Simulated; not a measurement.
# Ni2, a composed functional: a self-consistent calculation at fixed positions

Program: an electronic-structure code (development build), plane waves with its own PAW datasets. The cell is a known structure type with other elements put in, at an estimated volume. It was generated, and needn't be a real material.

## Input

Lengths are in Å, energies in eV and positions fractional. Keys for the starting density, mixing and convergence are left out.

```yaml
crystal:
  lattice:
    - [1.194113, 2.068261, 0.0]
    - [-1.194113, 2.068261, 0.0]
    - [0.0, 0.0, 4.433294]
  atoms:
    - { symbol: Ni, position: [0.33333, 0.33334, 0.25] }
    - { symbol: Ni, position: [0.66666, 0.66667, 0.75] }
kpoints:
  mp_grid: { grid: [8, 8, 4], shift: [0.0, 0.0, 0.5] }
magnetization:
  spin_polarized: false
scf:
  occupations: { method: fermi_dirac }
  lower_state_search: "off"
hamiltonian:
  pseudopotentials: { kind: paw }
  xc: { exchange: { pbe: 0.72, b88: 0.28 }, correlation: pbesol }
basis:
  ecutwfc: 420
```

## Result

- Free energy: -11693.9392 eV per cell, -5846.9696 eV per atom (its zero depends on the PAW datasets)
- Energy extrapolated to zero smearing: -11693.8528 eV per cell
- Valence electrons: 36
- k-points at the start of the run: 20
- Spin: not polarised

Electrons near each atom are the smooth valence density's integral over a sphere (radii in Å: Ni 1.38). The spheres may overlap, only waves up to 11 Å⁻¹ are summed, and the values aren't ionic charges.

| Atom | Electrons |
|---|---|
| Ni 1 | 17.98 |
| Ni 2 | 17.98 |

Long-wave Fourier components of the smooth valence density, as its integral over the cell times exp(-iG·r), in electrons:

| h k l | d, Å | Re | Im |
|---|---|---|---|
| 0 0 2 | 2.217 | -22.6 | 0.00 |
| 0 1 0 | 2.068 | -10.7 | 0.00 |
| 1 0 0 | 2.068 | -10.7 | 0.00 |
| 1 1 0 | 2.068 | -10.7 | 0.00 |
| 0 1 1 | 1.874 | -17.1 | 0.00 |
| 0 1 -1 | 1.874 | 17.1 | 0.00 |
| 1 0 1 | 1.874 | -17.1 | 0.00 |
| 1 0 -1 | 1.874 | 17.1 | 0.00 |
| 1 1 1 | 1.874 | 17.1 | 0.00 |
| 1 1 -1 | 1.874 | -17.1 | 0.00 |
| 0 1 2 | 1.512 | 7.90 | 0.00 |
| 0 1 -2 | 1.512 | 7.90 | 0.00 |
| 1 0 2 | 1.512 | 7.90 | 0.00 |
| 1 0 -2 | 1.512 | 7.90 | 0.00 |

This state isn't known to be the ground state.
